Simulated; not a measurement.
# ScSe, a composed functional: a self-consistent calculation at fixed positions

Program: an electronic-structure code (development build), plane waves with its own PAW datasets. The cell is a known structure type with other elements put in, then strained and with its atoms displaced. It was generated, and needn't be a real material.

## Input

Lengths are in Å, energies in eV and positions fractional. Keys for the starting density, mixing and convergence are left out.

```yaml
crystal:
  lattice:
    - [-0.070662, 2.849451, 2.738739]
    - [2.734, 0.06404, 2.604037]
    - [2.789795, 2.770545, 0.008244]
  atoms:
    - { symbol: Sc, position: [0.560626, 0.409163, 0.52339] }
    - { symbol: Se, position: [0.944377, 0.85114, 0.008331] }
kpoints:
  mp_grid: { grid: [6, 6, 6], shift: [0.0, 0.0, 0.0] }
magnetization:
  spin_polarized: false
scf:
  occupations: { method: tetrahedron }
  lower_state_search: "off"
hamiltonian:
  pseudopotentials: { kind: paw }
  xc: { exchange: { slater: 0.17, rpw86: 0.83 }, correlation: pbe }
basis:
  ecutwfc: 420
```

## Result

- Free energy: -7618.1802 eV per cell, -3809.0901 eV per atom (its zero depends on the PAW datasets)
- Valence electrons: 27
- k-points at the start of the run: 112
- Spin: not polarised

Electrons near each atom are the smooth valence density's integral over a sphere (radii in Å: Sc 1.40, Se 1.40). The spheres may overlap, only waves up to 11 Å⁻¹ are summed, and the values aren't ionic charges.

| Atom | Electrons |
|---|---|
| Sc 1 | 9.93 |
| Se 2 | 15.41 |

Long-wave Fourier components of the smooth valence density, as the integral over the cell of the density times exp(-iG·r), in electrons:

| h k l | d, Å | Re | Im |
|---|---|---|---|
| 1 0 0 | 3.281 | 4.52 | 6.58 |
| 1 1 1 | 3.170 | -2.96 | 10.5 |
| 0 0 1 | 3.156 | 4.75 | 0.38 |
| 0 1 0 | 3.069 | 1.13 | 5.47 |
| 0 1 1 | 2.795 | 12.1 | 10.5 |
| 1 0 1 | 2.775 | 15.0 | 0.00 |
| 1 1 0 | 2.663 | 8.39 | 10.7 |
| 1 0 -1 | 1.974 | 11.0 | 2.10 |
| 2 1 1 | 1.974 | 3.71 | 6.34 |
| 1 -1 0 | 1.973 | 8.77 | -7.55 |
| 1 1 2 | 1.966 | 6.95 | 6.68 |
| 1 2 1 | 1.885 | -1.04 | 8.23 |
| 0 1 -1 | 1.873 | 6.73 | 8.46 |
| 1 -1 -1 | 1.709 | 3.44 | -0.93 |

This state isn't known to be the ground state.
